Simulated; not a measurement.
# B2Ni4, a composed functional: a self-consistent calculation at fixed positions

Program: an electronic-structure code (development build), plane waves with its own PAW datasets. The cell is strained, with displaced atoms. It was generated, and needn't be a real material.

## Input

Lengths are in Å, energies in eV and positions fractional. Keys for the starting density, mixing and convergence are left out.

```yaml
crystal:
  lattice:
    - [-2.511085, 2.520071, 2.128527]
    - [2.519786, -2.525558, 2.145202]
    - [2.491744, 2.506217, -2.134976]
  atoms:
    - { symbol: B, position: [0.213179, 0.176573, 0.957118] }
    - { symbol: B, position: [0.78522, 0.767176, 0.021744] }
    - { symbol: Ni, position: [0.655309, 0.177607, 0.867454] }
    - { symbol: Ni, position: [0.167997, 0.296515, 0.47727] }
    - { symbol: Ni, position: [0.30758, 0.836553, 0.103232] }
    - { symbol: Ni, position: [0.893394, 0.668081, 0.494999] }
kpoints:
  mp_grid: { grid: [6, 6, 5], shift: [0.0, 0.0, 0.0] }
magnetization:
  spin_polarized: false
scf:
  occupations: { method: gaussian, width: 0.0175 }
  lower_state_search: "off"
hamiltonian:
  pseudopotentials: { kind: paw }
  xc:
    exchange: { pbe: { weight: 1.0, kappa: 0.911, mu: 0.2498 } }
    correlation: { pbe: { weight: 1.0, beta: 0.0381 } }
basis:
  ecutwfc: 420
```

## Result

- Free energy: -23758.0354 eV per cell, -3959.6726 eV per atom (its zero depends on the PAW datasets)
- Energy extrapolated to zero smearing: -23758.0350 eV per cell
- Valence electrons: 78
- k-points at the start of the run: 92
- Spin: not polarised

Electrons near each atom are the smooth valence density's integral over a sphere (radii in Å: B 1.15, Ni 1.38). The spheres may overlap, only waves up to 11 Å⁻¹ are summed, and the values aren't ionic charges.

| Atom | Electrons |
|---|---|
| B 1 | 3.39 |
| B 2 | 3.22 |
| Ni 3 | 18.44 |
| Ni 4 | 18.27 |
| Ni 5 | 18.59 |
| Ni 6 | 18.34 |

Long-wave Fourier components of the smooth valence density, as the integral over the cell of the density times exp(-iG·r), in electrons:

| h k l | d, Å | Re | Im |
|---|---|---|---|
| 1 -1 0 | 3.562 | -13.2 | -9.25 |
| 0 0 1 | 3.535 | -4.28 | -0.34 |
| 0 1 -1 | 3.260 | 6.12 | 1.24 |
| 0 1 0 | 3.258 | 3.43 | -1.69 |
| 1 0 0 | 3.252 | 5.87 | -5.05 |
| 1 0 -1 | 3.245 | -9.13 | 4.92 |
| 1 -1 1 | 2.513 | -25.6 | -2.88 |
| 1 -1 -1 | 2.506 | -27.3 | 2.90 |
| 1 1 -1 | 2.137 | 41.3 | -4.19 |
| 1 -2 1 | 1.997 | 24.3 | -5.45 |
| 1 -2 0 | 1.994 | -28.9 | 6.13 |
| 2 -1 0 | 1.990 | 26.7 | -7.14 |
| 2 -1 -1 | 1.987 | -22.8 | 10.2 |
| 0 1 -2 | 1.984 | -27.1 | 4.58 |

This state isn't known to be the ground state. Spin polarisation was switched off, and a magnetic state may lie much lower.
